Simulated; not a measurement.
# TmHg, PBE with spin-orbit coupling: a self-consistent calculation at fixed positions

Program: an electronic-structure code (development build), plane waves with its own PAW datasets. The cell is a known structure type with other elements put in, then strained and with its atoms displaced. It was generated, and needn't be a real material.

## Input

Lengths are in Å, energies in eV and positions fractional. Keys for the starting density, mixing and convergence are left out.

```yaml
crystal:
  lattice:
    - [3.560103, -0.109959, -0.143258]
    - [-0.109959, 3.708822, -0.007188]
    - [-0.143258, -0.007188, 3.552769]
  atoms:
    - { symbol: Tm, position: [0.518795, 0.468422, 0.420423], spin: 2, spin_axis: [-0.04029, -0.00202, 0.99919] }
    - { symbol: Hg, position: [0.952781, 0.024875, 0.99971] }
kpoints:
  mp_grid: { grid: [5, 5, 5], shift: [0.5, 0.0, 0.0] }
magnetization:
  noncollinear: true
  spin_orbit: true
scf:
  occupations: { method: fermi_dirac }
hamiltonian:
  pseudopotentials: { kind: paw_fr }
  xc: pbe
basis:
  ecutwfc: 420
```

## Result

- Free energy: -26781.7490 eV per cell, -13390.8745 eV per atom (its zero depends on the PAW datasets)
- Energy extrapolated to zero smearing: -26781.6393 eV per cell
- Valence electrons: 43
- k-points at the start of the run: 125
- Spin: spinor wavefunctions
- Total spin moment of the cell: about (-0.4, -0.6, 0.6) μB

Electrons near each atom are the smooth valence density's integral over a sphere (radii in Å: Tm 1.40, Hg 1.40). The spheres may overlap, only waves up to 11 Å⁻¹ are summed, and the values aren't ionic charges. The spin moments are the program's own, under a smooth weight round each atom that overlaps its neighbours', so an atom can show some of a neighbour's spin and they needn't add up to the total.

| Atom | Electrons | Spin moment (x, y, z), μB |
|---|---|---|
| Tm 1 | 20.91 | -0.41, -0.55, 0.59 |
| Hg 2 | 18.78 | 0.00, 0.00, 0.00 |

Long-wave Fourier components of the smooth valence density, as the integral over the cell of the density times exp(-iG·r), in electrons:

| h k l | d, Å | Re | Im |
|---|---|---|---|
| 0 1 0 | 3.704 | -2.80 | -5.74 |
| 1 0 0 | 3.547 | -3.50 | 6.18 |
| 0 0 1 | 3.544 | -0.90 | -8.23 |
| 1 -1 0 | 2.643 | 23.7 | 0.32 |
| 1 0 -1 | 2.615 | 22.2 | -5.18 |
| 0 1 -1 | 2.570 | 24.2 | -5.93 |
| 0 1 1 | 2.551 | 21.3 | 7.48 |
| 1 1 0 | 2.487 | 24.1 | 2.55 |
| 1 0 1 | 2.412 | 22.2 | 8.01 |
| 1 -1 -1 | 2.176 | -0.87 | 13.0 |
| 1 1 -1 | 2.098 | -3.03 | 6.12 |
| 1 -1 1 | 2.065 | -4.63 | 1.32 |
| 1 1 1 | 1.979 | -2.24 | -5.27 |
| 0 2 0 | 1.852 | 16.3 | 2.06 |

This state isn't known to be the ground state. An open f shell has many self-consistent states, and a run often ends in a higher one.
